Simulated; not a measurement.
# Ga4Be, PBE: a self-consistent calculation at fixed positions

Program: an electronic-structure code (development build), plane waves with its own PAW datasets. The cell is a known structure type with other elements put in, then strained and with its atoms displaced. It was generated, and needn't be a real material.

## Input

Lengths are in Å, energies in eV and positions fractional. Keys for the starting density, mixing and convergence are left out.

```yaml
crystal:
  lattice:
    - [0.047413, 4.010437, 0.02804]
    - [4.107704, 0.047413, 0.040588]
    - [2.023784, 1.991776, -5.352711]
  atoms:
    - { symbol: Ga, position: [0.381743, 0.381857, 0.244021] }
    - { symbol: Ga, position: [0.633813, 0.613103, 0.754218] }
    - { symbol: Be, position: [0.954275, 0.988995, 0.012562] }
    - { symbol: Ga, position: [0.735721, 0.239211, 0.512505] }
    - { symbol: Ga, position: [0.259297, 0.759208, 0.497474] }
kpoints:
  mp_grid: { grid: [5, 5, 4], shift: [0.5, 0.0, 0.0] }
magnetization:
  spin_polarized: false
scf:
  occupations: { method: fermi_dirac }
  lower_state_search: "off"
hamiltonian:
  pseudopotentials: { kind: paw }
  xc: pbe
basis:
  ecutwfc: 420
```

## Result

- Free energy: -15221.8478 eV per cell, -3044.3696 eV per atom (its zero depends on the PAW datasets)
- Energy extrapolated to zero smearing: -15221.8131 eV per cell
- Valence electrons: 54
- k-points at the start of the run: 51
- Spin: not polarised

Electrons near each atom are the smooth valence density's integral over a sphere (radii in Å: Ga 1.40, Be 1.31). The spheres may overlap, only waves up to 11 Å⁻¹ are summed, and the values aren't ionic charges.

| Atom | Electrons |
|---|---|
| Ga 1 | 12.23 |
| Ga 2 | 12.26 |
| Be 3 | 1.12 |
| Ga 4 | 12.25 |
| Ga 5 | 12.25 |

Long-wave Fourier components of the smooth valence density, as its integral over the cell times exp(-iG·r), in electrons:

| h k l | d, Å | Re | Im |
|---|---|---|---|
| 0 0 1 | 5.386 | -20.7 | 0.62 |
| 0 1 0 | 3.862 | -13.2 | -0.18 |
| 0 1 1 | 3.812 | -13.5 | -0.30 |
| 1 0 0 | 3.774 | -15.0 | 0.90 |
| 1 0 1 | 3.741 | -13.6 | 0.79 |
| 1 1 1 | 2.902 | 0.38 | -0.20 |
| 1 -1 0 | 2.836 | 0.20 | -1.25 |
| 0 1 -1 | 2.730 | 9.41 | 0.09 |
| 1 0 -1 | 2.693 | 14.1 | -0.45 |
| 0 0 2 | 2.693 | 0.19 | -1.30 |
| 0 1 2 | 2.677 | 11.7 | 0.33 |
| 1 0 2 | 2.657 | 11.7 | -0.41 |
| 1 1 0 | 2.581 | 17.5 | 0.38 |
| 1 1 2 | 2.530 | 16.6 | -0.66 |

This state isn't known to be the ground state.
